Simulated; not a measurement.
# Bi4S4, a composed functional: a self-consistent calculation at fixed positions

Program: an electronic-structure code (development build), plane waves with its own PAW datasets. The cell is a known structure type with other elements put in, at an estimated volume. It was generated, and needn't be a real material.

## Input

Lengths are in Å, energies in eV and positions fractional. Keys for the starting density, mixing and convergence are left out.

```yaml
crystal:
  lattice:
    - [5.420604, 0.0, 0.0]
    - [0.0, 4.552824, 0.0]
    - [2.531307, 0.0, 9.798022]
  atoms:
    - { symbol: Bi, position: [0.7487, 0.0475, 0.0778] }
    - { symbol: Bi, position: [0.7513, 0.5475, 0.4222] }
    - { symbol: Bi, position: [0.2513, 0.9525, 0.9222] }
    - { symbol: Bi, position: [0.2487, 0.4525, 0.5778] }
    - { symbol: S, position: [0.09608, 0.121, 0.10635] }
    - { symbol: S, position: [0.40392, 0.621, 0.39365] }
    - { symbol: S, position: [0.90392, 0.879, 0.89365] }
    - { symbol: S, position: [0.59608, 0.379, 0.60635] }
kpoints:
  mp_grid: { grid: [4, 4, 2], shift: [0.0, 0.0, 0.0] }
magnetization:
  spin_polarized: false
scf:
  occupations: { method: fermi_dirac }
  lower_state_search: "off"
hamiltonian:
  pseudopotentials: { kind: paw }
  xc: { exchange: rpw86, correlation: pbe }
basis:
  ecutwfc: 420
```

## Result

- Free energy: -53565.9406 eV per cell, -6695.7426 eV per atom (its zero depends on the PAW datasets)
- Energy extrapolated to zero smearing: -53565.9320 eV per cell
- Valence electrons: 84
- k-points at the start of the run: 18
- Spin: not polarised

Electrons near each atom are the smooth valence density's integral over a sphere (radii in Å: Bi 1.40, S 1.32). The spheres may overlap, only waves up to 11 Å⁻¹ are summed, and the values aren't ionic charges.

| Atom | Electrons |
|---|---|
| Bi 1 | 13.90 |
| Bi 2 | 13.90 |
| Bi 3 | 13.90 |
| Bi 4 | 13.90 |
| S 5 | 6.48 |
| S 6 | 6.48 |
| S 7 | 6.48 |
| S 8 | 6.48 |

Long-wave Fourier components of the smooth valence density, as its integral over the cell times exp(-iG·r), in electrons:

| h k l | d, Å | Re | Im |
|---|---|---|---|
| 1 0 1 | 5.199 | 26.8 | 0.00 |
| 0 0 2 | 4.899 | 29.5 | 0.00 |
| 1 0 -1 | 4.209 | -4.30 | 0.00 |
| 0 1 1 | 4.129 | 43.8 | 0.00 |
| 0 1 -1 | 4.129 | 43.8 | 0.00 |
| 1 1 0 | 3.439 | 7.42 | 0.00 |
| 1 -1 0 | 3.439 | 7.42 | 0.00 |
| 1 1 1 | 3.425 | 0.93 | 0.00 |
| 1 -1 1 | 3.425 | -0.93 | 0.00 |
| 0 1 2 | 3.335 | -17.0 | 0.00 |
| 0 1 -2 | 3.335 | 17.0 | 0.00 |
| 1 0 3 | 3.149 | 23.5 | 0.00 |
| 1 1 -1 | 3.091 | 8.91 | 0.00 |
| 1 -1 -1 | 3.091 | -8.91 | 0.00 |

This state isn't known to be the ground state.
